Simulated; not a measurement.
# CdAs2Ca2, r2SCAN: a self-consistent calculation at fixed positions

Program: an electronic-structure code (development build), plane waves with its own PAW datasets. The system is an isolated atom, molecule or cluster in a periodic box.

## Input

Lengths are in Å, energies in eV and positions fractional. Keys for the starting density, mixing and convergence are left out.

```yaml
crystal:
  lattice:
    - [10.948796, 0.0, 0.0]
    - [0.0, 11.336802, 0.0]
    - [0.0, 0.0, 12.787669]
  atoms:
    - { symbol: Cd, position: [0.550565125, 0.3809116, 0.475664552] }
    - { symbol: As, position: [0.665138768, 0.323400492, 0.286708026] }
    - { symbol: Ca, position: [0.471019565, 0.433024712, 0.713291974] }
    - { symbol: As, position: [0.334861232, 0.486953497, 0.426121536] }
    - { symbol: Ca, position: [0.48067533, 0.676599508, 0.511212406] }
kpoints:
  mp_grid: { grid: [1, 1, 1], shift: [0.0, 0.0, 0.0] }
magnetization:
  spin_polarized: false
scf:
  occupations: { method: fermi_dirac }
  lower_state_search: "off"
hamiltonian:
  pseudopotentials: { kind: paw }
  xc: r2scan
basis:
  ecutwfc: 500
```

## Result

- Free energy: -21633.7861 eV per cell, -4326.7572 eV per atom (its zero depends on the PAW datasets)
- Energy extrapolated to zero smearing: -21633.6168 eV per cell
- Valence electrons: 70
- k-points at the start of the run: 1
- Spin: not polarised

Electrons near each atom are the smooth valence density's integral over a sphere (radii in Å: Cd 1.40, As 1.40, Ca 1.40). The spheres may overlap, only waves up to 11 Å⁻¹ are summed, and the values aren't ionic charges.

| Atom | Electrons |
|---|---|
| Cd 1 | 18.66 |
| As 2 | 13.59 |
| Ca 3 | 8.23 |
| As 4 | 13.76 |
| Ca 5 | 8.32 |

Long-wave Fourier components of the smooth valence density, as its integral over the cell times exp(-iG·r), in electrons:

| h k l | d, Å | Re | Im |
|---|---|---|---|
| 0 0 1 | 12.788 | -47.3 | -14.4 |
| 0 1 0 | 11.337 | -48.1 | -23.2 |
| 1 0 0 | 10.949 | -51.2 | 3.24 |
| 0 1 1 | 8.483 | 21.7 | 16.5 |
| 0 1 -1 | 8.483 | 46.2 | 3.25 |
| 1 0 1 | 8.317 | 45.3 | 7.92 |
| 1 0 -1 | 8.317 | 27.6 | -0.14 |
| 1 1 0 | 7.876 | 49.4 | 19.3 |
| 1 -1 0 | 7.876 | 20.9 | -10.5 |
| 1 1 1 | 6.706 | -27.6 | -24.8 |
| 1 1 -1 | 6.706 | -35.2 | -1.70 |
| 1 -1 1 | 6.706 | -26.3 | 11.5 |
| 1 -1 -1 | 6.706 | -11.5 | -9.49 |
| 0 0 2 | 6.394 | 14.0 | 17.4 |

This state isn't known to be the ground state.
